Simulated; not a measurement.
# Ba3NiO9Ru2, PBE: a self-consistent calculation at fixed positions

Program: an electronic-structure code (development build), plane waves with its own PAW datasets. The cell is a crystal's, with a point defect. It was generated, and needn't be a real material.

## Input

Lengths are in Å, energies in eV and positions fractional. Keys for the starting density, mixing and convergence are left out.

```yaml
crystal:
  lattice:
    - [2.828646, 4.722087, 0.038325]
    - [-2.85089, 4.73493, -0.039906]
    - [0.105376, -3.153482, 7.430033]
  atoms:
    - { symbol: Ba, position: [0.99705, 0.021141, 0.020129] }
    - { symbol: Ni, position: [0.481869, 0.500774, 0.499676] }
    - { symbol: Ba, position: [0.213123, 0.221947, 0.654239] }
    - { symbol: Ba, position: [0.787427, 0.777419, 0.34037] }
    - { symbol: O, position: [0.503881, 0.506266, 0.004642] }
    - { symbol: O, position: [0.0152, 0.484333, 0.998282] }
    - { symbol: O, position: [0.483963, 0.017319, 0.992299] }
    - { symbol: Ru, position: [0.389863, 0.361027, 0.112104] }
    - { symbol: Ru, position: [0.625237, 0.639555, 0.898506] }
    - { symbol: O, position: [0.728183, 0.189238, 0.657188] }
    - { symbol: O, position: [0.721426, 0.737998, 0.671296] }
    - { symbol: O, position: [0.200799, 0.743726, 0.667615] }
    - { symbol: O, position: [0.264829, 0.778375, 0.327536] }
    - { symbol: O, position: [0.805521, 0.271379, 0.340564] }
    - { symbol: O, position: [0.251951, 0.267007, 0.325752] }
kpoints:
  mp_grid: { grid: [4, 4, 3], shift: [0.0, 0.5, 0.5] }
magnetization:
  spin_polarized: false
scf:
  occupations: { method: fermi_dirac }
  lower_state_search: "off"
hamiltonian:
  pseudopotentials: { kind: paw }
  xc: pbe
basis:
  ecutwfc: 420
```

## Result

- Free energy: -40549.6738 eV per cell, -2703.3116 eV per atom (its zero depends on the PAW datasets)
- Energy extrapolated to zero smearing: -40549.5453 eV per cell
- Valence electrons: 134
- k-points at the start of the run: 24
- Spin: not polarised

Electrons near each atom are the smooth valence density's integral over a sphere (radii in Å: Ba 1.40, Ni 1.38, O 0.95, Ru 1.40). The spheres may overlap, only waves up to 11 Å⁻¹ are summed, and the values aren't ionic charges.

| Atom | Electrons |
|---|---|
| Ba 1 | 7.45 |
| Ni 2 | 17.60 |
| Ba 3 | 7.41 |
| Ba 4 | 7.42 |
| O 5 | 5.99 |
| O 6 | 5.80 |
| O 7 | 5.97 |
| Ru 8 | 16.41 |
| Ru 9 | 16.08 |
| O 10 | 5.47 |
| O 11 | 5.47 |
| O 12 | 5.49 |
| O 13 | 5.53 |
| O 14 | 5.51 |
| O 15 | 5.52 |

Long-wave Fourier components of the smooth valence density, as its integral over the cell times exp(-iG·r), in electrons:

| h k l | d, Å | Re | Im |
|---|---|---|---|
| 0 0 1 | 7.428 | 4.45 | -1.95 |
| 1 0 0 | 4.769 | -29.2 | -1.88 |
| 0 1 0 | 4.742 | -27.9 | -1.25 |
| 1 1 -1 | 4.626 | -28.7 | -1.09 |
| 0 1 -1 | 4.507 | 13.7 | -2.23 |
| 1 0 -1 | 4.416 | 10.2 | 2.41 |
| 1 1 0 | 4.352 | 13.0 | 0.59 |
| 0 0 2 | 3.714 | 20.1 | -1.64 |
| 1 0 1 | 3.704 | -10.9 | 0.57 |
| 0 1 1 | 3.628 | -10.1 | 0.83 |
| 1 1 -2 | 3.605 | -9.14 | 2.38 |
| 0 1 -2 | 3.329 | -4.01 | 0.04 |
| 1 0 -2 | 3.247 | -6.81 | -0.88 |
| 1 1 1 | 3.243 | -5.49 | -4.17 |

This state isn't known to be the ground state.
